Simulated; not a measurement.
# Os3Hg, r2SCAN: a self-consistent calculation at fixed positions

Program: an electronic-structure code (development build), plane waves with its own PAW datasets. The cell is a known structure type with other elements put in, at an estimated volume. It was generated, and needn't be a real material.

## Input

Lengths are in Å, energies in eV and positions fractional. Keys for the starting density, mixing and convergence are left out.

```yaml
crystal:
  lattice:
    - [4.1677174, 0.0, 0.0]
    - [0.0, 4.1677174, 0.0]
    - [0.0, 0.0, 4.1677174]
  atoms:
    - { symbol: Os, position: [0.0, 0.5, 0.5] }
    - { symbol: Os, position: [0.5, 0.0, 0.5] }
    - { symbol: Os, position: [0.5, 0.5, 0.0] }
    - { symbol: Hg, position: [0.0, 0.0, 0.0] }
kpoints:
  mp_grid: { grid: [4, 4, 4], shift: [0.0, 0.0, 0.0] }
magnetization:
  spin_polarized: false
scf:
  occupations: { method: gaussian, width: 0.053 }
  lower_state_search: "off"
hamiltonian:
  pseudopotentials: { kind: paw }
  xc: r2scan
basis:
  ecutwfc: 500
```

## Result

- Free energy: -48014.8693 eV per cell, -12003.7173 eV per atom (its zero depends on the PAW datasets)
- Energy extrapolated to zero smearing: -48014.8650 eV per cell
- Valence electrons: 68
- k-points at the start of the run: 10
- Spin: not polarised

Electrons near each atom are the smooth valence density's integral over a sphere (radii in Å: Os 1.40, Hg 1.40). The spheres may overlap, only waves up to 11 Å⁻¹ are summed, and the values aren't ionic charges.

| Atom | Electrons |
|---|---|
| Os 1 | 14.51 |
| Os 2 | 14.51 |
| Os 3 | 14.51 |
| Hg 4 | 18.74 |

Long-wave Fourier components of the smooth valence density, as its integral over the cell times exp(-iG·r), in electrons:

| h k l | d, Å | Re | Im |
|---|---|---|---|
| 0 0 1 | 4.168 | 3.67 | 0.00 |
| 0 1 0 | 4.168 | 3.67 | 0.00 |
| 1 0 0 | 4.168 | 3.67 | 0.00 |
| 0 1 1 | 2.947 | 3.44 | 0.00 |
| 0 1 -1 | 2.947 | 3.44 | 0.00 |
| 1 0 1 | 2.947 | 3.44 | 0.00 |
| 1 0 -1 | 2.947 | 3.44 | 0.00 |
| 1 1 0 | 2.947 | 3.44 | 0.00 |
| 1 -1 0 | 2.947 | 3.44 | 0.00 |
| 1 1 1 | 2.406 | 30.6 | 0.00 |
| 1 1 -1 | 2.406 | 30.6 | 0.00 |
| 1 -1 1 | 2.406 | 30.6 | 0.00 |
| 1 -1 -1 | 2.406 | 30.6 | 0.00 |
| 0 0 2 | 2.084 | 24.7 | 0.00 |

This state isn't known to be the ground state.
